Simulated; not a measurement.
# Cr2O8Cs4Na2, PBE: a self-consistent calculation at fixed positions

Program: an electronic-structure code (development build), plane waves with its own PAW datasets. The cell is a known structure type with other elements put in, at an estimated volume. It was generated, and needn't be a real material.

## Input

Lengths are in Å, energies in eV and positions fractional. Keys for the starting density, mixing and convergence are left out.

```yaml
crystal:
  lattice:
    - [8.387917, 0.0, 0.0]
    - [0.0, 6.238757, 0.0]
    - [-0.284944, 0.0, 6.133276]
  atoms:
    - { symbol: Cr, position: [0.2422, 0.25, 0.2907] }
    - { symbol: Cr, position: [0.7578, 0.75, 0.7093] }
    - { symbol: O, position: [0.4471, 0.25, 0.3004] }
    - { symbol: O, position: [0.5529, 0.75, 0.6996] }
    - { symbol: Cs, position: [0.5038, 0.25, 0.7994] }
    - { symbol: Cs, position: [0.4962, 0.75, 0.2006] }
    - { symbol: O, position: [0.1756, 0.25, 0.5503] }
    - { symbol: O, position: [0.8244, 0.75, 0.4497] }
    - { symbol: Na, position: [0.0236, 0.25, 0.8673] }
    - { symbol: Na, position: [0.9764, 0.75, 0.1327] }
    - { symbol: O, position: [0.83, 0.529, 0.8486] }
    - { symbol: O, position: [0.17, 0.029, 0.1514] }
    - { symbol: O, position: [0.17, 0.471, 0.1514] }
    - { symbol: O, position: [0.83, 0.971, 0.8486] }
    - { symbol: Cs, position: [0.8149, 0.25, 0.3435] }
    - { symbol: Cs, position: [0.1851, 0.75, 0.6565] }
kpoints:
  mp_grid: { grid: [2, 3, 3], shift: [0.0, 0.0, 0.5] }
magnetization:
  spin_polarized: false
scf:
  occupations: { method: gaussian, width: 0.1262 }
  lower_state_search: "off"
hamiltonian:
  pseudopotentials: { kind: paw }
  xc: pbe
basis:
  ecutwfc: 420
```

## Result

- Free energy: -36960.7947 eV per cell, -2310.0497 eV per atom (its zero depends on the PAW datasets)
- Energy extrapolated to zero smearing: -36960.7103 eV per cell
- Valence electrons: 130
- k-points at the start of the run: 8
- Spin: not polarised

Electrons near each atom are the smooth valence density's integral over a sphere (radii in Å: Cr 1.40, O 0.95, Cs 1.40, Na 1.40). The spheres may overlap, only waves up to 11 Å⁻¹ are summed, and the values aren't ionic charges.

| Atom | Electrons |
|---|---|
| Cr 1 | 15.92 |
| Cr 2 | 15.92 |
| O 3 | 5.65 |
| O 4 | 5.65 |
| Cs 5 | 6.70 |
| Cs 6 | 6.70 |
| O 7 | 5.66 |
| O 8 | 5.66 |
| Na 9 | 8.35 |
| Na 10 | 8.35 |
| O 11 | 5.66 |
| O 12 | 5.66 |
| O 13 | 5.66 |
| O 14 | 5.66 |
| Cs 15 | 6.69 |
| Cs 16 | 6.69 |

Long-wave Fourier components of the smooth valence density, as its integral over the cell times exp(-iG·r), in electrons:

| h k l | d, Å | Re | Im |
|---|---|---|---|
| 1 0 0 | 8.379 | 14.4 | 0.00 |
| 0 0 1 | 6.133 | 0.22 | 0.00 |
| 1 0 -1 | 5.062 | 37.2 | 0.00 |
| 1 1 0 | 5.004 | -31.8 | 0.00 |
| 1 -1 0 | 5.004 | 31.8 | 0.00 |
| 1 0 1 | 4.843 | -19.6 | 0.00 |
| 0 1 1 | 4.374 | -19.1 | 0.00 |
| 0 1 -1 | 4.374 | 19.1 | 0.00 |
| 2 0 0 | 4.189 | -13.6 | 0.00 |
| 1 1 -1 | 3.931 | 0.02 | 0.00 |
| 1 -1 -1 | 3.931 | -0.02 | 0.00 |
| 1 1 1 | 3.826 | 14.8 | 0.00 |
| 1 -1 1 | 3.826 | -14.8 | 0.00 |
| 2 0 -1 | 3.537 | 15.6 | 0.00 |

This state isn't known to be the ground state.
